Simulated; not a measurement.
# Pb2FeDy5, PBE: a self-consistent calculation at fixed positions

Program: an electronic-structure code (development build), plane waves with its own PAW datasets. The cell is a crystal's, with a point defect. It was generated, and needn't be a real material.

## Input

Lengths are in Å, energies in eV and positions fractional. Keys for the starting density, mixing and convergence are left out.

```yaml
crystal:
  lattice:
    - [4.267238, 7.431266, 0.10762]
    - [-3.897018, 7.21752, 0.1788]
    - [-0.036308, 0.084349, 4.223953]
  atoms:
    - { symbol: Pb, position: [0.366393, 0.324991, 0.019703] }
    - { symbol: Pb, position: [0.670333, 0.668107, 0.955572] }
    - { symbol: Fe, position: [0.01315, 0.027392, 0.631533] }
    - { symbol: Dy, position: [0.593303, 0.425662, 0.498243] }
    - { symbol: Dy, position: [0.430521, 0.957441, 0.482308] }
    - { symbol: Dy, position: [0.009625, 0.54643, 0.486902] }
    - { symbol: Dy, position: [0.255977, 0.764906, 0.964939] }
    - { symbol: Dy, position: [0.7417, 0.017042, 0.93174] }
kpoints:
  mp_grid: { grid: [3, 3, 4], shift: [0.0, 0.0, 0.0] }
magnetization:
  spin_polarized: false
scf:
  occupations: { method: fermi_dirac }
  lower_state_search: "off"
hamiltonian:
  pseudopotentials: { kind: paw }
  xc: pbe
basis:
  ecutwfc: 420
```

## Result

- Free energy: -81301.8927 eV per cell, -10162.7366 eV per atom (its zero depends on the PAW datasets)
- Energy extrapolated to zero smearing: -81299.9576 eV per cell
- Valence electrons: 144
- k-points at the start of the run: 19
- Spin: not polarised

Electrons near each atom are the smooth valence density's integral over a sphere (radii in Å: Pb 1.40, Fe 1.40, Dy 1.40). The spheres may overlap, only waves up to 11 Å⁻¹ are summed, and the values aren't ionic charges.

| Atom | Electrons |
|---|---|
| Pb 1 | 12.23 |
| Pb 2 | 12.30 |
| Fe 3 | 15.36 |
| Dy 4 | 17.89 |
| Dy 5 | 17.92 |
| Dy 6 | 17.79 |
| Dy 7 | 18.02 |
| Dy 8 | 17.97 |

Long-wave Fourier components of the smooth valence density, as its integral over the cell times exp(-iG·r), in electrons:

| h k l | d, Å | Re | Im |
|---|---|---|---|
| 1 1 0 | 7.313 | 9.74 | 5.33 |
| 1 0 0 | 7.285 | -14.4 | 1.67 |
| 0 1 0 | 6.970 | 6.78 | 15.0 |
| 2 1 0 | 4.284 | -5.21 | 6.43 |
| 0 0 1 | 4.221 | -6.31 | 18.1 |
| 1 2 0 | 4.092 | 26.9 | -3.85 |
| 1 -1 0 | 4.078 | -7.16 | -6.53 |
| 1 1 1 | 3.721 | 7.79 | 34.3 |
| 0 1 1 | 3.668 | 6.72 | 26.5 |
| 1 0 1 | 3.657 | -15.0 | 8.47 |
| 2 2 0 | 3.656 | 27.1 | -4.76 |
| 1 0 -1 | 3.647 | -3.51 | -9.16 |
| 2 0 0 | 3.643 | 7.22 | -5.11 |
| 1 1 -1 | 3.594 | 9.06 | 6.37 |

This state isn't known to be the ground state.
